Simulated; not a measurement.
# O8Cl2B4Ge2, PBE: a self-consistent calculation at fixed positions

Program: an electronic-structure code (development build), plane waves with its own PAW datasets. The cell is a known structure type with other elements put in, then strained and with its atoms displaced. It was generated, and needn't be a real material.

## Input

Lengths are in Å, energies in eV and positions fractional. Keys for the starting density, mixing and convergence are left out.

```yaml
crystal:
  lattice:
    - [3.957645, -0.059064, 0.001732]
    - [1.820457, 6.045628, -0.067268]
    - [0.097754, 0.975076, 7.836941]
  atoms:
    - { symbol: O, position: [0.506222, 0.643762, 0.177159] }
    - { symbol: O, position: [0.509202, 0.374565, 0.786199] }
    - { symbol: Cl, position: [0.836353, 0.80168, 0.450034] }
    - { symbol: Cl, position: [0.161672, 0.20175, 0.554337] }
    - { symbol: B, position: [0.830394, 0.649594, 0.153341] }
    - { symbol: B, position: [0.185444, 0.363951, 0.856202] }
    - { symbol: O, position: [0.097516, 0.462275, 0.213004] }
    - { symbol: O, position: [0.943196, 0.519434, 0.81853] }
    - { symbol: O, position: [0.647685, 0.231844, 0.226824] }
    - { symbol: O, position: [0.388974, 0.746028, 0.808816] }
    - { symbol: O, position: [0.811639, 0.848103, 0.078938] }
    - { symbol: O, position: [0.177541, 0.160425, 0.939248] }
    - { symbol: B, position: [0.419996, 0.433213, 0.198529] }
    - { symbol: B, position: [0.574069, 0.548632, 0.797801] }
    - { symbol: Ge, position: [0.20167, 0.050059, 0.215366] }
    - { symbol: Ge, position: [0.783104, 0.971775, 0.769851] }
kpoints:
  mp_grid: { grid: [5, 3, 3], shift: [0.0, 0.0, 0.5] }
magnetization:
  spin_polarized: false
scf:
  occupations: { method: fermi_dirac }
  lower_state_search: "off"
hamiltonian:
  pseudopotentials: { kind: paw }
  xc: pbe
basis:
  ecutwfc: 420
```

## Result

- Free energy: -15913.3141 eV per cell, -994.5821 eV per atom (its zero depends on the PAW datasets)
- Energy extrapolated to zero smearing: -15913.2032 eV per cell
- Valence electrons: 102
- k-points at the start of the run: 23
- Spin: not polarised

Electrons near each atom are the smooth valence density's integral over a sphere (radii in Å: O 0.95, Cl 1.28, B 1.15, Ge 1.40). The spheres may overlap, only waves up to 11 Å⁻¹ are summed, and the values aren't ionic charges.

| Atom | Electrons |
|---|---|
| O 1 | 6.07 |
| O 2 | 6.20 |
| Cl 3 | 6.11 |
| Cl 4 | 6.12 |
| B 5 | 5.89 |
| B 6 | 6.22 |
| O 7 | 6.17 |
| O 8 | 6.23 |
| O 9 | 5.81 |
| O 10 | 5.87 |
| O 11 | 5.82 |
| O 12 | 5.78 |
| B 13 | 5.87 |
| B 14 | 6.49 |
| Ge 15 | 12.29 |
| Ge 16 | 12.17 |

Long-wave Fourier components of the smooth valence density, as its integral over the cell times exp(-iG·r), in electrons:

| h k l | d, Å | Re | Im |
|---|---|---|---|
| 0 0 1 | 7.847 | 17.9 | -0.52 |
| 0 1 0 | 6.034 | 8.69 | -2.07 |
| 0 1 1 | 5.067 | -4.23 | -0.04 |
| 0 1 -1 | 4.543 | -0.10 | 2.41 |
| 0 0 2 | 3.924 | -34.0 | -0.99 |
| 1 0 0 | 3.806 | 4.67 | 0.42 |
| 1 1 0 | 3.711 | -7.74 | 0.02 |
| 0 1 2 | 3.473 | 1.63 | -0.40 |
| 1 0 -1 | 3.452 | 8.22 | 0.24 |
| 1 1 1 | 3.421 | -10.0 | -1.45 |
| 1 0 1 | 3.397 | -11.8 | -3.14 |
| 1 1 -1 | 3.293 | 10.1 | -4.29 |
| 0 1 -2 | 3.132 | 0.95 | 5.73 |
| 0 2 0 | 3.017 | 7.13 | -1.87 |

This state isn't known to be the ground state.
